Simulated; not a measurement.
# YPt2Ge2, HSE06: a self-consistent calculation at fixed positions

Program: an electronic-structure code (development build), plane waves with its own PAW datasets. The cell is a known structure type with other elements put in, at an estimated volume. It was generated, and needn't be a real material.

## Input

Lengths are in Å, energies in eV and positions fractional. Keys for the starting density, mixing and convergence are left out.

```yaml
crystal:
  lattice:
    - [0.0, 4.241138, 0.0]
    - [4.241138, 0.0, 0.0]
    - [2.120569, 2.120569, -4.866588]
  atoms:
    - { symbol: "Y", position: [0.0, 0.0, 0.0] }
    - { symbol: Pt, position: [0.75, 0.25, 0.5] }
    - { symbol: Pt, position: [0.25, 0.75, 0.5] }
    - { symbol: Ge, position: [0.375, 0.375, 0.25] }
    - { symbol: Ge, position: [0.625, 0.625, 0.75] }
kpoints:
  mp_grid: { grid: [3, 3, 3], shift: [0, 0, 0] }
magnetization:
  spin_polarized: false
scf:
  occupations: { method: fermi_dirac }
hamiltonian:
  pseudopotentials: { kind: paw }
  xc: hse06
basis:
  ecutwfc: 420
```

## Result

The hybrid ran on the mesh above. Its free energy and density were then corrected to a 5×5×4 mesh, by adding the change that a PBE run showed between the two meshes.

- Free energy: -37497.6687 eV per cell, -7499.5337 eV per atom (its zero depends on the PAW datasets)
- Valence electrons: 75
- k-points at the start of the run: 6
- Spin: not polarised

Electrons near each atom are the smooth valence density's integral over a sphere (radii in Å: Y 1.40, Pt 1.40, Ge 1.40). The spheres may overlap, only waves up to 11 Å⁻¹ are summed, and the values aren't ionic charges.

| Atom | Electrons |
|---|---|
| Y 1 | 8.76 |
| Pt 2 | 17.36 |
| Pt 3 | 17.36 |
| Ge 4 | 13.55 |
| Ge 5 | 13.55 |

Long-wave Fourier components of the smooth valence density, as the integral over the cell of the density times exp(-iG·r), in electrons:

| h k l | d, Å | Re | Im |
|---|---|---|---|
| 0 0 1 | 4.867 | -21.6 | 0.00 |
| 0 1 0 | 3.888 | -8.83 | 0.00 |
| 0 1 1 | 3.888 | -8.83 | 0.00 |
| 1 0 0 | 3.888 | -8.83 | 0.00 |
| 1 0 1 | 3.888 | -8.83 | 0.00 |
| 1 1 1 | 2.999 | 2.63 | 0.00 |
| 1 -1 0 | 2.999 | 2.62 | 0.00 |
| 0 1 2 | 2.577 | 16.7 | 0.00 |
| 0 1 -1 | 2.577 | 16.7 | 0.00 |
| 1 0 2 | 2.577 | 16.7 | 0.00 |
| 1 0 -1 | 2.577 | 16.7 | 0.00 |
| 1 1 0 | 2.553 | 22.6 | 0.00 |
| 1 1 2 | 2.553 | 22.5 | 0.00 |
| 1 -1 1 | 2.553 | 22.5 | 0.00 |

This state isn't known to be the ground state.
